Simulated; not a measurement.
# O4S2Fe2Cl2, r2SCAN: a self-consistent calculation at fixed positions

Program: an electronic-structure code (development build), plane waves with its own PAW datasets. The cell is a known structure type with other elements put in, at an estimated volume. It was generated, and needn't be a real material.

## Input

Lengths are in Å, energies in eV and positions fractional. Keys for the starting density, mixing and convergence are left out.

```yaml
crystal:
  lattice:
    - [0.0, 3.75292586, 0.0]
    - [4.90145135, -1.87646343, 0.0]
    - [1.99823751, 0.0, -8.30410444]
  atoms:
    - { symbol: O, position: [0.6815, 0.363, 0.9461] }
    - { symbol: O, position: [0.3185, 0.637, 0.0539] }
    - { symbol: S, position: [0.6079, 0.2158, 0.7065] }
    - { symbol: S, position: [0.3921, 0.7842, 0.2935] }
    - { symbol: Fe, position: [0.1372, 0.2744, 0.9999] }
    - { symbol: Fe, position: [0.8628, 0.7256, 0.0001] }
    - { symbol: Cl, position: [0.3354, 0.6708, 0.6245] }
    - { symbol: Cl, position: [0.6646, 0.3292, 0.3755] }
    - { symbol: O, position: [0.0253, 0.0506, 0.8367] }
    - { symbol: O, position: [0.9747, 0.9494, 0.1633] }
kpoints:
  mp_grid: { grid: [5, 4, 2], shift: [0.5, 0.5, 0.5] }
magnetization:
  spin_polarized: false
scf:
  occupations: { method: fermi_dirac }
  lower_state_search: "off"
hamiltonian:
  pseudopotentials: { kind: paw }
  xc: r2scan
basis:
  ecutwfc: 500
```

## Result

- Free energy: -15214.6460 eV per cell, -1521.4646 eV per atom (its zero depends on the PAW datasets)
- Energy extrapolated to zero smearing: -15214.5081 eV per cell
- Valence electrons: 82
- k-points at the start of the run: 20
- Spin: not polarised

Electrons near each atom are the smooth valence density's integral over a sphere (radii in Å: O 0.95, S 1.32, Fe 1.40, Cl 1.28). The spheres may overlap, only waves up to 11 Å⁻¹ are summed, and the values aren't ionic charges.

| Atom | Electrons |
|---|---|
| O 1 | 5.64 |
| O 2 | 5.64 |
| S 3 | 4.76 |
| S 4 | 4.76 |
| Fe 5 | 16.40 |
| Fe 6 | 16.40 |
| Cl 7 | 6.04 |
| Cl 8 | 6.04 |
| O 9 | 5.56 |
| O 10 | 5.56 |

Long-wave Fourier components of the smooth valence density, as its integral over the cell times exp(-iG·r), in electrons:

| h k l | d, Å | Re | Im |
|---|---|---|---|
| 0 0 1 | 8.304 | 35.1 | 0.00 |
| 0 1 0 | 4.765 | -4.31 | 0.00 |
| 0 1 1 | 4.627 | 4.18 | 0.00 |
| 0 0 2 | 4.152 | 23.2 | 0.00 |
| 0 1 -1 | 3.770 | -8.06 | 0.00 |
| 0 1 2 | 3.572 | -2.40 | 0.00 |
| 1 0 0 | 3.492 | 12.3 | 0.00 |
| 1 -1 0 | 3.492 | 12.3 | 0.00 |
| 1 0 1 | 3.322 | 20.3 | 0.00 |
| 1 -1 -1 | 3.322 | 20.3 | 0.00 |
| 1 0 -1 | 3.125 | 20.1 | 0.00 |
| 1 -1 1 | 3.125 | 20.1 | 0.00 |
| 0 1 -2 | 2.821 | -21.8 | 0.00 |
| 1 0 2 | 2.793 | 2.89 | 0.00 |

This state isn't known to be the ground state.
